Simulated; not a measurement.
# Cu2O2, r2SCAN: a self-consistent calculation at fixed positions

Program: an electronic-structure code (development build), plane waves with its own PAW datasets. The cell is a known structure type with other elements put in, at an estimated volume. It was generated, and needn't be a real material.

## Input

Lengths are in Å, energies in eV and positions fractional. Keys for the starting density, mixing and convergence are left out.

```yaml
crystal:
  lattice:
    - [4.24879336, 2.12439668, 2.12439668]
    - [2.12439668, 4.24879336, 2.12439668]
    - [2.12439668, 2.12439668, 4.24879336]
  atoms:
    - { symbol: Cu, position: [0.0, 0.0, 0.0], spin: 0.62 }
    - { symbol: Cu, position: [0.5, 0.5, 0.5], spin: 0.62 }
    - { symbol: O, position: [0.25, 0.25, 0.25], spin: 0.62 }
    - { symbol: O, position: [0.75, 0.75, 0.75], spin: 0.62 }
kpoints:
  mp_grid: { grid: [7, 7, 7], shift: [0.0, 0.0, 0.0] }
magnetization:
  spin_polarized: true
scf:
  occupations: { method: fermi_dirac }
  lower_state_search: "off"
hamiltonian:
  pseudopotentials: { kind: paw }
  xc: r2scan
basis:
  ecutwfc: 500
```

## Result

- Free energy: -14396.7926 eV per cell, -3599.1982 eV per atom (its zero depends on the PAW datasets)
- Valence electrons: 50
- Spin: collinear
- Total spin moment of the cell: about 1.9 μB

Electrons near each atom are the smooth valence density's integral over a sphere (radii in Å: Cu 1.40, O 0.95). The spheres may overlap, only waves up to 11 Å⁻¹ are summed, and the values aren't ionic charges. The spin moments are the program's own, from other spheres that don't overlap.

| Atom | Electrons | Spin moment, μB |
|---|---|---|
| Cu 1 | 18.53 | 0.62 |
| Cu 2 | 18.53 | 0.62 |
| O 3 | 5.65 | 0.35 |
| O 4 | 5.65 | 0.35 |

Long-wave Fourier components of the smooth valence density, as its integral over the cell times exp(-iG·r), in electrons:

| h k l | d, Å | Re | Im |
|---|---|---|---|
| 0 1 1 | 2.453 | 18.6 | 0.00 |
| 1 0 1 | 2.453 | 18.6 | 0.00 |
| 1 1 0 | 2.453 | 18.6 | 0.00 |
| 2 2 2 | 2.453 | 18.6 | 0.00 |
| 1 1 2 | 2.124 | 30.4 | 0.00 |
| 1 2 1 | 2.124 | 30.4 | 0.00 |
| 2 1 1 | 2.124 | 30.4 | 0.00 |
| 1 0 -1 | 1.502 | 20.9 | 0.00 |
| 1 -1 0 | 1.502 | 20.9 | 0.00 |
| 2 3 3 | 1.502 | 20.9 | 0.00 |
| 0 1 -1 | 1.502 | 20.9 | 0.00 |
| 3 2 3 | 1.502 | 20.9 | 0.00 |
| 3 3 2 | 1.502 | 20.9 | 0.00 |
| 1 3 2 | 1.281 | 11.7 | 0.00 |

This state isn't known to be the ground state.
